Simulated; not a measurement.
# I6Sb2, PBE: a self-consistent calculation at fixed positions

Program: an electronic-structure code (development build), plane waves with its own PAW datasets. The cell is a crystal's, with a point defect. It was generated, and needn't be a real material.

## Input

Lengths are in Å, energies in eV and positions fractional. Keys for the starting density, mixing and convergence are left out.

```yaml
crystal:
  lattice:
    - [3.734683, 6.454547, -0.033715]
    - [-3.780037, 6.480732, 0.013011]
    - [-0.028402, -4.322893, 6.937364]
  atoms:
    - { symbol: I, position: [0.188213, 0.170958, 0.543225] }
    - { symbol: Sb, position: [0.822497, 0.816719, 0.462676] }
    - { symbol: Sb, position: [0.437031, 0.07479, 0.24493] }
    - { symbol: I, position: [0.744187, 0.429001, 0.246505] }
    - { symbol: I, position: [0.10106, 0.732513, 0.251309] }
    - { symbol: I, position: [0.577098, 0.926968, 0.754013] }
    - { symbol: I, position: [0.262355, 0.564652, 0.767143] }
    - { symbol: I, position: [0.922629, 0.249765, 0.759972] }
kpoints:
  mp_grid: { grid: [3, 3, 3], shift: [0.5, 0.5, 0.0] }
magnetization:
  spin_polarized: false
scf:
  occupations: { method: fermi_dirac }
  lower_state_search: "off"
hamiltonian:
  pseudopotentials: { kind: paw }
  xc: pbe
basis:
  ecutwfc: 420
```

## Result

- Free energy: -58044.2768 eV per cell, -7255.5346 eV per atom (its zero depends on the PAW datasets)
- Energy extrapolated to zero smearing: -58044.1954 eV per cell
- Valence electrons: 132
- k-points at the start of the run: 14
- Spin: not polarised

Electrons near each atom are the smooth valence density's integral over a sphere (radii in Å: I 1.40, Sb 1.40). The spheres may overlap, only waves up to 11 Å⁻¹ are summed, and the values aren't ionic charges.

| Atom | Electrons |
|---|---|
| I 1 | 14.95 |
| Sb 2 | 12.93 |
| Sb 3 | 12.87 |
| I 4 | 15.04 |
| I 5 | 15.02 |
| I 6 | 15.04 |
| I 7 | 15.02 |
| I 8 | 15.05 |

Long-wave Fourier components of the smooth valence density, as its integral over the cell times exp(-iG·r), in electrons:

| h k l | d, Å | Re | Im |
|---|---|---|---|
| 0 0 1 | 6.930 | -23.7 | 2.81 |
| 0 1 0 | 6.235 | 8.33 | -1.06 |
| 1 1 -1 | 6.181 | 11.7 | 4.48 |
| 1 0 0 | 6.163 | 9.50 | -1.92 |
| 1 0 -1 | 5.529 | -18.4 | 1.49 |
| 0 1 -1 | 5.499 | -23.0 | -3.36 |
| 1 1 0 | 5.483 | -16.2 | -0.44 |
| 0 1 1 | 4.082 | -1.38 | 3.61 |
| 1 1 -2 | 4.058 | -2.81 | -4.26 |
| 1 0 1 | 4.029 | -2.18 | 0.46 |
| 1 -1 0 | 3.757 | -13.9 | 2.24 |
| 1 2 -1 | 3.751 | -15.6 | 1.56 |
| 2 1 -1 | 3.728 | -8.22 | -0.45 |
| 1 0 -2 | 3.519 | 16.3 | -2.34 |

This state isn't known to be the ground state.
